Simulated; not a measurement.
# Al2RbLi, a composed functional: a self-consistent calculation at fixed positions

Program: an electronic-structure code (development build), plane waves with its own PAW datasets. The cell is a known structure type with other elements put in, then strained and with its atoms displaced. It was generated, and needn't be a real material.

## Input

Lengths are in Å, energies in eV and positions fractional. Keys for the starting density, mixing and convergence are left out.

```yaml
crystal:
  lattice:
    - [0.000949, 3.42612, 3.424599]
    - [3.426478, -0.000243, 3.425791]
    - [3.426469, 3.427303, -0.000234]
  atoms:
    - { symbol: Al, position: [0.245597, 0.251521, 0.273095] }
    - { symbol: Al, position: [0.708032, 0.746367, 0.805012] }
    - { symbol: Rb, position: [0.977178, 0.991604, 0.031045] }
    - { symbol: Li, position: [0.461146, 0.530475, 0.505206] }
kpoints:
  mp_grid: { grid: [5, 5, 5], shift: [0.0, 0.0, 0.0] }
magnetization:
  spin_polarized: false
scf:
  occupations: { method: cold, width: 0.2669 }
  lower_state_search: "off"
hamiltonian:
  pseudopotentials: { kind: paw }
  xc:
    exchange: { pbe: { weight: 1.0, kappa: 1.209, mu: 0.2673 } }
    correlation: lyp
basis:
  ecutwfc: 420
```

## Result

- Free energy: -4598.3423 eV per cell, -1149.5856 eV per atom (its zero depends on the PAW datasets)
- Energy extrapolated to zero smearing: -4598.3480 eV per cell
- Valence electrons: 18
- k-points at the start of the run: 63
- Spin: not polarised

Electrons near each atom are the smooth valence density's integral over a sphere (radii in Å: Al 1.40, Rb 1.40, Li 1.40). The spheres may overlap, only waves up to 11 Å⁻¹ are summed, and the values aren't ionic charges.

| Atom | Electrons |
|---|---|
| Al 1 | 1.92 |
| Al 2 | 1.92 |
| Rb 3 | 7.75 |
| Li 4 | 2.74 |

Long-wave Fourier components of the smooth valence density, as its integral over the cell times exp(-iG·r), in electrons:

| h k l | d, Å | Re | Im |
|---|---|---|---|
| 0 1 0 | 3.957 | 3.35 | 0.72 |
| 0 0 1 | 3.957 | 3.50 | -1.08 |
| 1 1 1 | 3.956 | 3.44 | -0.06 |
| 1 0 0 | 3.955 | 3.06 | 0.21 |
| 1 0 1 | 3.427 | 5.18 | 0.36 |
| 0 1 1 | 3.426 | 5.18 | -0.75 |
| 1 1 0 | 3.425 | 5.17 | 0.80 |
| 1 1 2 | 2.423 | 4.64 | -0.64 |
| 0 1 -1 | 2.423 | 4.61 | 0.50 |
| 1 2 1 | 2.423 | 4.71 | -0.13 |
| 1 -1 0 | 2.422 | 4.62 | 0.99 |
| 2 1 1 | 2.422 | 4.68 | 0.86 |
| 1 0 -1 | 2.422 | 4.51 | 1.48 |
| 1 0 2 | 2.067 | 0.55 | -0.77 |

This state isn't known to be the ground state.
